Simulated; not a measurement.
# Si4Te4, r2SCAN: a self-consistent calculation at fixed positions

Program: an electronic-structure code (development build), plane waves with its own PAW datasets. The cell is a known structure type with other elements put in, at an estimated volume. It was generated, and needn't be a real material.

## Input

Lengths are in Å, energies in eV and positions fractional. Keys for the starting density, mixing and convergence are left out.

```yaml
crystal:
  lattice:
    - [-3.854517, 3.854517, 3.364292]
    - [3.854517, -3.854517, 3.364292]
    - [3.854517, 3.854517, -3.364292]
  atoms:
    - { symbol: Si, position: [0.25, 0.25, 0.0] }
    - { symbol: Si, position: [0.75, 0.75, 0.0] }
    - { symbol: Si, position: [0.75, 0.25, 0.5] }
    - { symbol: Si, position: [0.25, 0.75, 0.5] }
    - { symbol: Te, position: [0.679, 0.179, 0.858] }
    - { symbol: Te, position: [0.179, 0.321, 0.5] }
    - { symbol: Te, position: [0.321, 0.821, 0.142] }
    - { symbol: Te, position: [0.821, 0.679, 0.5] }
kpoints:
  mp_grid: { grid: [4, 4, 4], shift: [0.0, 0.0, 0.0] }
magnetization:
  spin_polarized: false
scf:
  occupations: { method: fermi_dirac, width: 0.1284 }
  lower_state_search: "off"
hamiltonian:
  pseudopotentials: { kind: paw }
  xc: r2scan
basis:
  ecutwfc: 500
```

## Result

- Free energy: -30531.0726 eV per cell, -3816.3841 eV per atom (its zero depends on the PAW datasets)
- Energy extrapolated to zero smearing: -30530.9731 eV per cell
- Valence electrons: 80
- k-points at the start of the run: 13
- Spin: not polarised

Electrons near each atom are the smooth valence density's integral over a sphere (radii in Å: Si 1.40, Te 1.40). The spheres may overlap, only waves up to 11 Å⁻¹ are summed, and the values aren't ionic charges.

| Atom | Electrons |
|---|---|
| Si 1 | 2.68 |
| Si 2 | 2.68 |
| Si 3 | 3.33 |
| Si 4 | 3.33 |
| Te 5 | 14.12 |
| Te 6 | 14.12 |
| Te 7 | 14.12 |
| Te 8 | 14.12 |

Long-wave Fourier components of the smooth valence density, as its integral over the cell times exp(-iG·r), in electrons:

| h k l | d, Å | Re | Im |
|---|---|---|---|
| 0 0 1 | 5.451 | -9.86 | 0.00 |
| 1 -1 0 | 5.451 | -9.86 | 0.00 |
| 1 -1 -1 | 3.854 | -21.2 | 0.00 |
| 1 -1 1 | 3.854 | -21.2 | 0.00 |
| 1 1 -1 | 3.364 | 35.8 | 0.00 |
| 1 0 -2 | 3.068 | 26.9 | 0.00 |
| 1 -2 0 | 3.068 | -26.9 | 0.00 |
| 2 -1 0 | 3.068 | 26.9 | 0.00 |
| 2 -1 -1 | 3.068 | -26.9 | 0.00 |
| 0 1 1 | 3.068 | 26.9 | 0.00 |
| 0 1 -2 | 3.068 | -26.9 | 0.00 |
| 1 0 1 | 3.068 | -26.9 | 0.00 |
| 1 -2 1 | 3.068 | 26.9 | 0.00 |
| 1 1 -2 | 2.863 | -6.53 | 0.00 |

This state isn't known to be the ground state.
